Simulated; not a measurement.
# PbPt3, PBEsol with spin-orbit coupling: a self-consistent calculation at fixed positions

Program: an electronic-structure code (development build), plane waves with its own PAW datasets. The cell matches entry 1538799 of the Crystallography Open Database, at 0.985 times its volume per atom.

## Input

Lengths are in Å, energies in eV and positions fractional. Keys for the starting density, mixing and convergence are left out.

```yaml
crystal:
  lattice:
    - [4.02476142, 0.0, 0.0]
    - [0.0, 4.02476142, 0.0]
    - [0.0, 0.0, 4.02476142]
  atoms:
    - { symbol: Pb, position: [0.0, 0.0, 0.0] }
    - { symbol: Pt, position: [0.0, 0.5, 0.5] }
    - { symbol: Pt, position: [0.5, 0.0, 0.5] }
    - { symbol: Pt, position: [0.5, 0.5, 0.0] }
kpoints:
  mp_grid: { grid: [5, 5, 5], shift: [0.0, 0.0, 0.0] }
magnetization:
  noncollinear: true
  spin_orbit: true
scf:
  occupations: { method: fermi_dirac }
hamiltonian:
  pseudopotentials: { kind: paw_fr }
  xc: pbesol
basis:
  ecutwfc: 420
```

## Result

- Free energy: -49046.1252 eV per cell, -12261.5313 eV per atom (its zero depends on the PAW datasets)
- Energy extrapolated to zero smearing: -49046.1027 eV per cell
- Valence electrons: 68
- k-points at the start of the run: 10
- Spin: spinor wavefunctions, with every site's spin moment under 0.01 μB

Electrons near each atom are the smooth valence density's integral over a sphere (radii in Å: Pb 1.40, Pt 1.40). The spheres may overlap, only waves up to 11 Å⁻¹ are summed, and the values aren't ionic charges.

| Atom | Electrons |
|---|---|
| Pb 1 | 12.30 |
| Pt 2 | 17.07 |
| Pt 3 | 17.07 |
| Pt 4 | 17.07 |

Long-wave Fourier components of the smooth valence density, as its integral over the cell times exp(-iG·r), in electrons:

| h k l | d, Å | Re | Im |
|---|---|---|---|
| 0 0 1 | 4.025 | -3.88 | 0.00 |
| 0 1 0 | 4.025 | -3.88 | 0.00 |
| 1 0 0 | 4.025 | -3.88 | 0.00 |
| 0 1 1 | 2.846 | -3.25 | 0.00 |
| 0 1 -1 | 2.846 | -3.25 | 0.00 |
| 1 0 1 | 2.846 | -3.25 | 0.00 |
| 1 0 -1 | 2.846 | -3.25 | 0.00 |
| 1 1 0 | 2.846 | -3.25 | 0.00 |
| 1 -1 0 | 2.846 | -3.25 | 0.00 |
| 1 1 1 | 2.324 | 29.6 | 0.00 |
| 1 1 -1 | 2.324 | 29.6 | 0.00 |
| 1 -1 1 | 2.324 | 29.6 | 0.00 |
| 1 -1 -1 | 2.324 | 29.6 | 0.00 |
| 0 0 2 | 2.012 | 23.6 | 0.00 |

This state isn't known to be the ground state.
